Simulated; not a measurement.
# PrBr3, r2SCAN: a self-consistent calculation at fixed positions

Program: an electronic-structure code (development build), plane waves with its own PAW datasets. The system is an isolated atom, molecule or cluster in a periodic box.

## Input

Lengths are in Å, energies in eV and positions fractional. Keys for the starting density, mixing and convergence are left out.

```yaml
crystal:
  lattice:
    - [14.036817, 0.0, 0.0]
    - [0.0, 14.628348, 0.0]
    - [0.0, 0.0, 12.31791]
  atoms:
    - { symbol: Pr, position: [0.501559102, 0.500186861, 0.43012392], spin: 2 }
    - { symbol: Br, position: [0.612909867, 0.662397117, 0.53877842] }
    - { symbol: Br, position: [0.351829937, 0.432274004, 0.599073813] }
    - { symbol: Br, position: [0.648170063, 0.337602883, 0.400926187] }
kpoints:
  mp_grid: { grid: [1, 1, 1], shift: [0.0, 0.0, 0.0] }
magnetization:
  spin_polarized: true
scf:
  occupations: { method: fermi_dirac }
hamiltonian:
  pseudopotentials: { kind: paw }
  xc: r2scan
basis:
  ecutwfc: 500
```

## Result

- Free energy: -15331.5488 eV per cell, -3832.8872 eV per atom (its zero depends on the PAW datasets)
- Energy extrapolated to zero smearing: -15331.4761 eV per cell
- Valence electrons: 34
- k-points at the start of the run: 1
- Spin: collinear
- Total spin moment of the cell: about 2.1 μB

Electrons near each atom are the smooth valence density's integral over a sphere (radii in Å: Pr 1.40, Br 1.40). The spheres may overlap, only waves up to 11 Å⁻¹ are summed, and the values aren't ionic charges. The spin moments are the program's own, from other spheres that don't overlap.

| Atom | Electrons | Spin moment, μB |
|---|---|---|
| Pr 1 | 10.20 | 2.35 |
| Br 2 | 5.98 | -0.09 |
| Br 3 | 5.99 | -0.08 |
| Br 4 | 5.97 | -0.11 |

Long-wave Fourier components of the smooth valence density, as its integral over the cell times exp(-iG·r), in electrons:

| h k l | d, Å | Re | Im |
|---|---|---|---|
| 0 1 0 | 14.628 | -25.3 | -2.93 |
| 1 0 0 | 14.037 | -25.2 | 4.75 |
| 0 0 1 | 12.318 | -28.4 | -3.04 |
| 1 1 0 | 10.128 | 18.2 | 0.37 |
| 1 -1 0 | 10.128 | 20.9 | -1.16 |
| 0 1 1 | 9.422 | 18.1 | 3.52 |
| 0 1 -1 | 9.422 | 24.3 | -0.86 |
| 1 0 1 | 9.258 | 26.6 | -0.98 |
| 1 0 -1 | 9.258 | 16.0 | -7.59 |
| 1 1 1 | 7.823 | -16.7 | -6.75 |
| 1 1 -1 | 7.823 | -13.0 | 8.16 |
| 1 -1 1 | 7.823 | -24.0 | 2.23 |
| 1 -1 -1 | 7.823 | -12.3 | -1.16 |
| 0 2 0 | 7.314 | 8.83 | 4.74 |

This state isn't known to be the ground state.
